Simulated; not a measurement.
# S6P2Hg2, PBE with spin-orbit coupling: a self-consistent calculation at fixed positions

Program: an electronic-structure code (development build), plane waves with its own PAW datasets. The cell is strained, with displaced atoms. It was generated, and needn't be a real material.

## Input

Lengths are in Å, energies in eV and positions fractional. Keys for the starting density, mixing and convergence are left out.

```yaml
crystal:
  lattice:
    - [6.172997, -0.004463, -0.000106]
    - [-3.01557, 5.40353, -0.004639]
    - [-1.901462, -1.937527, 6.500661]
  atoms:
    - { symbol: S, position: [0.006369, 0.347684, 0.18295] }
    - { symbol: S, position: [0.907657, 0.626207, 0.808457] }
    - { symbol: S, position: [0.305172, 0.298299, 0.759429] }
    - { symbol: S, position: [0.719089, 0.741138, 0.24499] }
    - { symbol: S, position: [0.436798, 0.132548, 0.240505] }
    - { symbol: S, position: [0.531313, 0.844898, 0.730339] }
    - { symbol: P, position: [0.451698, 0.420827, 0.372679] }
    - { symbol: P, position: [0.498488, 0.545256, 0.669714] }
    - { symbol: Hg, position: [0.893845, 0.232849, 0.667395] }
    - { symbol: Hg, position: [0.104004, 0.74861, 0.350916] }
kpoints:
  mp_grid: { grid: [4, 4, 3], shift: [0.0, 0.0, 0.0] }
magnetization:
  noncollinear: true
  spin_orbit: true
scf:
  occupations: { method: fermi_dirac }
hamiltonian:
  pseudopotentials: { kind: paw_fr }
  xc: pbe
basis:
  ecutwfc: 420
```

## Result

- Free energy: -34627.8660 eV per cell, -3462.7866 eV per atom (its zero depends on the PAW datasets)
- Energy extrapolated to zero smearing: -34627.8651 eV per cell
- Valence electrons: 86
- k-points at the start of the run: 26
- Spin: spinor wavefunctions, with every site's spin moment under 0.01 μB

Electrons near each atom are the smooth valence density's integral over a sphere (radii in Å: S 1.32, P 1.39, Hg 1.40). The spheres may overlap, only waves up to 11 Å⁻¹ are summed, and the values aren't ionic charges.

| Atom | Electrons |
|---|---|
| S 1 | 5.24 |
| S 2 | 5.30 |
| S 3 | 6.00 |
| S 4 | 5.33 |
| S 5 | 5.58 |
| S 6 | 5.83 |
| P 7 | 5.29 |
| P 8 | 6.70 |
| Hg 9 | 18.68 |
| Hg 10 | 18.78 |

Long-wave Fourier components of the smooth valence density, as the integral over the cell of the density times exp(-iG·r), in electrons:

| h k l | d, Å | Re | Im |
|---|---|---|---|
| 0 0 1 | 6.499 | -20.0 | 1.67 |
| 1 -1 0 | 5.304 | -10.1 | 1.04 |
| 0 1 0 | 5.175 | -6.56 | -0.38 |
| 1 0 0 | 5.001 | 17.1 | 0.81 |
| 1 0 -1 | 4.954 | 6.99 | 3.49 |
| 0 1 -1 | 4.769 | -20.5 | -0.89 |
| 1 -1 -1 | 4.329 | 28.2 | -2.04 |
| 1 -1 1 | 3.920 | -15.6 | 1.96 |
| 0 1 1 | 3.579 | 18.5 | -2.60 |
| 1 0 1 | 3.398 | -18.9 | 0.55 |
| 1 0 -2 | 3.355 | -18.9 | -3.80 |
| 0 0 2 | 3.249 | -27.6 | 0.38 |
| 0 1 -2 | 3.195 | 25.1 | 4.30 |
| 1 1 -1 | 3.119 | -28.4 | -4.88 |

This state isn't known to be the ground state.
